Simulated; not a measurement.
# Ag2In2Se3, BLYP: a self-consistent calculation at fixed positions

Program: an electronic-structure code (development build), plane waves with its own PAW datasets. The cell is a crystal's, with a point defect. It was generated, and needn't be a real material.

## Input

Lengths are in Å, energies in eV and positions fractional. Keys for the starting density, mixing and convergence are left out.

```yaml
crystal:
  lattice:
    - [0.085515, 6.113641, -0.070487]
    - [5.628204, 0.085515, -0.152991]
    - [3.010211, 3.170231, -6.140161]
  atoms:
    - { symbol: Ag, position: [0.993912, 0.011589, 0.002226] }
    - { symbol: Ag, position: [0.806465, 0.246471, 0.457718] }
    - { symbol: In, position: [0.491783, 0.503113, 0.025569] }
    - { symbol: In, position: [0.211084, 0.673368, 0.553365] }
    - { symbol: Se, position: [0.648139, 0.095385, 0.307725] }
    - { symbol: Se, position: [0.850832, 0.952099, 0.747263] }
    - { symbol: Se, position: [0.02756, 0.629035, 0.299855] }
kpoints:
  mp_grid: { grid: [4, 4, 3], shift: [0.5, 0.0, 0.5] }
magnetization:
  spin_polarized: false
scf:
  occupations: { method: fermi_dirac }
  lower_state_search: "off"
hamiltonian:
  pseudopotentials: { kind: paw }
  xc: blyp
basis:
  ecutwfc: 420
```

## Result

- Free energy: -42877.9909 eV per cell, -6125.4273 eV per atom (its zero depends on the PAW datasets)
- Energy extrapolated to zero smearing: -42877.9315 eV per cell
- Valence electrons: 112
- k-points at the start of the run: 24
- Spin: not polarised

Electrons near each atom are the smooth valence density's integral over a sphere (radii in Å: Ag 1.40, In 1.40, Se 1.40). The spheres may overlap, only waves up to 11 Å⁻¹ are summed, and the values aren't ionic charges.

| Atom | Electrons |
|---|---|
| Ag 1 | 18.12 |
| Ag 2 | 18.88 |
| In 3 | 11.32 |
| In 4 | 11.32 |
| Se 5 | 15.28 |
| Se 6 | 15.25 |
| Se 7 | 15.48 |

Long-wave Fourier components of the smooth valence density, as its integral over the cell times exp(-iG·r), in electrons:

| h k l | d, Å | Re | Im |
|---|---|---|---|
| 0 0 1 | 6.021 | -8.69 | -15.5 |
| 1 0 1 | 5.498 | 1.00 | -4.73 |
| 1 0 0 | 5.401 | 27.9 | 25.4 |
| 0 1 1 | 5.198 | -0.33 | 17.0 |
| 0 1 0 | 4.995 | 16.4 | -1.71 |
| 1 1 1 | 4.196 | 13.2 | -1.12 |
| 1 -1 0 | 4.080 | -10.9 | 14.2 |
| 1 1 2 | 3.534 | 32.8 | -32.9 |
| 1 -1 -1 | 3.414 | 57.8 | -32.0 |
| 1 0 2 | 3.389 | -16.0 | -4.73 |
| 1 1 0 | 3.359 | 37.6 | 33.4 |
| 0 1 2 | 3.350 | 2.13 | -6.13 |
| 1 -1 1 | 3.342 | 38.6 | 23.9 |
| 1 0 -1 | 3.321 | -5.42 | -10.4 |

This state isn't known to be the ground state.
